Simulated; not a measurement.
# O3TiLa, r2SCAN +U: a self-consistent calculation at fixed positions

Program: an electronic-structure code (development build), plane waves with its own PAW datasets. The cell is strained, with displaced atoms. It was generated, and needn't be a real material.

## Input

Lengths are in Å, energies in eV and positions fractional. Keys for the starting density, mixing and convergence are left out.

```yaml
crystal:
  lattice:
    - [3.996978, 0.010335, -0.048457]
    - [0.010335, 3.832741, 0.050325]
    - [-0.048457, 0.050325, 3.944564]
  atoms:
    - { symbol: O, position: [0.525657, 0.508257, 0.976184] }
    - { symbol: O, position: [0.991164, 0.49317, 0.514226] }
    - { symbol: O, position: [0.488006, 0.000264, 0.495079] }
    - { symbol: Ti, position: [0.501119, 0.521143, 0.496381] }
    - { symbol: La, position: [0.0142, 0.011922, 0.001564] }
kpoints:
  mp_grid: { grid: [5, 5, 5], shift: [0.0, 0.0, 0.0] }
magnetization:
  spin_polarized: true
scf:
  occupations: { method: fermi_dirac }
hamiltonian:
  pseudopotentials: { kind: paw }
  xc: r2scan
  hubbard: { projectors: atomic, sites: [{ species: Ti, l: d, u_eff: 6.37 }] }
basis:
  ecutwfc: 500
```

## Result

- Free energy: -10477.6644 eV per cell, -2095.5329 eV per atom (its zero depends on the PAW datasets)
- Energy extrapolated to zero smearing: -10477.6630 eV per cell
- Valence electrons: 41
- k-points at the start of the run: 63
- Spin: collinear
- Total spin moment of the cell: about 1.0 μB

Electrons near each atom are the smooth valence density's integral over a sphere (radii in Å: O 0.95, Ti 1.40, La 1.40). The spheres may overlap, only waves up to 11 Å⁻¹ are summed, and the values aren't ionic charges. The spin moments are the program's own, from other spheres that don't overlap.

| Atom | Electrons | Spin moment, μB |
|---|---|---|
| O 1 | 5.81 | 0.00 |
| O 2 | 5.80 | 0.01 |
| O 3 | 5.86 | -0.02 |
| Ti 4 | 12.21 | 0.63 |
| La 5 | 8.08 | 0.03 |

Eigenvalues of the Hubbard occupation matrices (spin up; spin down):

- Ti 4 3d: 0.21 0.21 0.40 0.46 0.97; 0.16 0.19 0.20 0.39 0.44

Long-wave Fourier components of the smooth valence density, as its integral over the cell times exp(-iG·r), in electrons:

| h k l | d, Å | Re | Im |
|---|---|---|---|
| 1 0 0 | 3.996 | -7.99 | 0.27 |
| 0 0 1 | 3.943 | -8.08 | 0.83 |
| 0 1 0 | 3.832 | -8.07 | 0.76 |
| 1 0 -1 | 2.842 | 6.37 | 0.42 |
| 0 1 1 | 2.784 | 6.00 | -1.82 |
| 1 1 0 | 2.774 | 5.77 | -3.21 |
| 1 0 1 | 2.773 | 5.85 | 0.44 |
| 1 -1 0 | 2.758 | 5.80 | -0.05 |
| 0 1 -1 | 2.713 | 5.62 | 0.31 |
| 1 -1 -1 | 2.299 | 7.39 | -1.02 |
| 1 1 1 | 2.271 | 7.32 | 0.48 |
| 1 1 -1 | 2.267 | 7.13 | 0.14 |
| 1 -1 1 | 2.223 | 7.18 | -0.61 |
| 2 0 0 | 1.998 | 15.1 | -0.46 |

This state isn't known to be the ground state.
